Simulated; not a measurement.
# VBPd3, PBE: a self-consistent calculation at fixed positions

Program: an electronic-structure code (development build), plane waves with its own PAW datasets. The cell is a known structure type with other elements put in, at an estimated volume. It was generated, and needn't be a real material.

## Input

Lengths are in Å, energies in eV and positions fractional. Keys for the starting density, mixing and convergence are left out.

```yaml
crystal:
  lattice:
    - [3.851017, 0.0, 0.0]
    - [0.0, 3.851017, 0.0]
    - [0.0, 0.0, 3.851017]
  atoms:
    - { symbol: V, position: [0.0, 0.0, 0.0] }
    - { symbol: B, position: [0.5, 0.5, 0.5] }
    - { symbol: Pd, position: [0.0, 0.5, 0.5] }
    - { symbol: Pd, position: [0.5, 0.0, 0.5] }
    - { symbol: Pd, position: [0.5, 0.5, 0.0] }
kpoints:
  mp_grid: { grid: [5, 5, 5], shift: [0.0, 0.0, 0.0] }
magnetization:
  spin_polarized: false
scf:
  occupations: { method: fermi_dirac }
  lower_state_search: "off"
hamiltonian:
  pseudopotentials: { kind: paw }
  xc: pbe
basis:
  ecutwfc: 420
```

## Result

- Free energy: -23983.8418 eV per cell, -4796.7684 eV per atom (its zero depends on the PAW datasets)
- Energy extrapolated to zero smearing: -23983.6782 eV per cell
- Valence electrons: 70
- k-points at the start of the run: 10
- Spin: not polarised

Electrons near each atom are the smooth valence density's integral over a sphere (radii in Å: V 1.40, B 1.15, Pd 1.40). The spheres may overlap, only waves up to 11 Å⁻¹ are summed, and the values aren't ionic charges.

| Atom | Electrons |
|---|---|
| V 1 | 12.20 |
| B 2 | 4.43 |
| Pd 3 | 18.11 |
| Pd 4 | 18.11 |
| Pd 5 | 18.11 |

Long-wave Fourier components of the smooth valence density, as its integral over the cell times exp(-iG·r), in electrons:

| h k l | d, Å | Re | Im |
|---|---|---|---|
| 0 0 1 | 3.851 | -5.80 | 0.00 |
| 0 1 0 | 3.851 | -5.80 | 0.00 |
| 1 0 0 | 3.851 | -5.80 | 0.00 |
| 0 1 1 | 2.723 | -1.82 | 0.00 |
| 0 1 -1 | 2.723 | -1.82 | 0.00 |
| 1 0 1 | 2.723 | -1.82 | 0.00 |
| 1 0 -1 | 2.723 | -1.82 | 0.00 |
| 1 1 0 | 2.723 | -1.82 | 0.00 |
| 1 -1 0 | 2.723 | -1.82 | 0.00 |
| 1 1 1 | 2.223 | 31.3 | 0.00 |
| 1 1 -1 | 2.223 | 31.3 | 0.00 |
| 1 -1 1 | 2.223 | 31.3 | 0.00 |
| 1 -1 -1 | 2.223 | 31.3 | 0.00 |
| 0 0 2 | 1.925 | 26.7 | 0.00 |

This state isn't known to be the ground state.
